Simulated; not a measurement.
# Si2Ti, a composed functional: a self-consistent calculation at fixed positions

Program: an electronic-structure code (development build), plane waves with its own PAW datasets. The cell is disordered. It was generated, and needn't be a real material.

## Input

Lengths are in Å, energies in eV and positions fractional. Keys for the starting density, mixing and convergence are left out.

```yaml
crystal:
  lattice:
    - [3.455232, 0.257662, 0.535262]
    - [-0.528159, 3.726524, -0.127097]
    - [0.487325, 0.580366, 3.406942]
  atoms:
    - { symbol: Si, position: [0.9523, 0.018298, 0.654042] }
    - { symbol: Si, position: [0.347431, 0.119246, 0.020227] }
    - { symbol: Ti, position: [0.530989, 0.590045, 0.406422] }
kpoints:
  mp_grid: { grid: [5, 5, 6], shift: [0.0, 0.5, 0.5] }
magnetization:
  spin_polarized: false
scf:
  occupations: { method: gaussian, width: 0.0989 }
  lower_state_search: "off"
hamiltonian:
  pseudopotentials: { kind: paw }
  xc:
    exchange: { pbe: { weight: 1.0, kappa: 0.681, mu: 0.2247 } }
    correlation: { pbe: { weight: 1.0, beta: 0.0846 } }
basis:
  ecutwfc: 420
```

## Result

- Free energy: -3765.1296 eV per cell, -1255.0432 eV per atom (its zero depends on the PAW datasets)
- Energy extrapolated to zero smearing: -3765.1242 eV per cell
- Valence electrons: 20
- k-points at the start of the run: 75
- Spin: not polarised

Electrons near each atom are the smooth valence density's integral over a sphere (radii in Å: Si 1.40, Ti 1.40). The spheres may overlap, only waves up to 11 Å⁻¹ are summed, and the values aren't ionic charges.

| Atom | Electrons |
|---|---|
| Si 1 | 4.08 |
| Si 2 | 4.14 |
| Ti 3 | 11.11 |

Long-wave Fourier components of the smooth valence density, as its integral over the cell times exp(-iG·r), in electrons:

| h k l | d, Å | Re | Im |
|---|---|---|---|
| 0 1 0 | 3.720 | -4.10 | 3.12 |
| 1 0 0 | 3.325 | -7.23 | 0.72 |
| 0 0 1 | 3.298 | -5.95 | -3.34 |
| 1 0 1 | 2.818 | 5.02 | 2.57 |
| 0 1 1 | 2.659 | 6.73 | 0.20 |
| 1 -1 0 | 2.627 | 6.82 | 1.97 |
| 1 1 0 | 2.354 | 4.20 | -4.00 |
| 0 1 -1 | 2.312 | 2.33 | -5.64 |
| 1 1 1 | 2.275 | -6.00 | 1.15 |
| 1 -1 1 | 2.218 | -3.33 | -4.53 |
| 1 0 -1 | 2.046 | 3.48 | -3.67 |
| 1 -1 -1 | 1.923 | -4.54 | 1.06 |
| 0 2 0 | 1.860 | 1.81 | -3.82 |
| 0 2 1 | 1.727 | -3.19 | 2.03 |

This state isn't known to be the ground state.
